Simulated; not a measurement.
# TiC, r2SCANh: a self-consistent calculation at fixed positions

Program: an electronic-structure code (development build), plane waves with its own PAW datasets. The cell matches entry 9008747 of the Crystallography Open Database, at 1.034 times its volume per atom.

## Input

Lengths are in Å, energies in eV and positions fractional. Keys for the starting density, mixing and convergence are left out.

```yaml
crystal:
  lattice:
    - [0.0, 2.18376705, 2.18376705]
    - [2.18376705, 0.0, 2.18376705]
    - [2.18376705, 2.18376705, 0.0]
  atoms:
    - { symbol: Ti, position: [0.0, 0.0, 0.0], spin: 1.0 }
    - { symbol: C, position: [0.5, 0.5, 0.5] }
kpoints:
  mp_grid: { grid: [4, 4, 4], shift: [0, 0, 0] }
magnetization:
  spin_polarized: true
scf:
  occupations: { method: fermi_dirac }
hamiltonian:
  pseudopotentials: { kind: paw }
  xc: r2scanh
basis:
  ecutwfc: 500
```

## Result

The hybrid ran on the mesh above. Its free energy and density were then corrected to a 7×7×7 mesh, by adding the change that an r2SCAN run showed between the two meshes.

- Free energy: -2757.3538 eV per cell, -1378.6769 eV per atom (its zero depends on the PAW datasets)
- Valence electrons: 16
- k-points at the start of the run: 8
- Spin: collinear
- Total spin moment of the cell: about 0.0 μB

Electrons near each atom are the smooth valence density's integral over a sphere (radii in Å: Ti 1.40, C 1.06). The spheres may overlap, only waves up to 11 Å⁻¹ are summed, and the values aren't ionic charges. The spin moments are the program's own, from other spheres that don't overlap.

| Atom | Electrons | Spin moment, μB |
|---|---|---|
| Ti 1 | 11.38 | 0.06 |
| C 2 | 3.94 | -0.10 |

Long-wave Fourier components of the smooth valence density, as its integral over the cell times exp(-iG·r), in electrons:

| h k l | d, Å | Re | Im |
|---|---|---|---|
| 0 0 1 | 2.522 | 4.24 | 0.00 |
| 0 1 0 | 2.522 | 4.24 | 0.00 |
| 1 0 0 | 2.522 | 4.24 | 0.00 |
| 1 1 1 | 2.522 | 4.24 | 0.00 |
| 0 1 1 | 2.184 | 6.80 | 0.00 |
| 1 0 1 | 2.184 | 6.80 | 0.00 |
| 1 1 0 | 2.184 | 6.80 | 0.00 |
| 0 1 -1 | 1.544 | 3.62 | 0.00 |
| 1 0 -1 | 1.544 | 3.62 | 0.00 |
| 1 1 2 | 1.544 | 3.62 | 0.00 |
| 1 2 1 | 1.544 | 3.62 | 0.00 |
| 1 -1 0 | 1.544 | 3.62 | 0.00 |
| 2 1 1 | 1.544 | 3.62 | 0.00 |
| 0 1 2 | 1.317 | 2.00 | 0.00 |

This state isn't known to be the ground state.
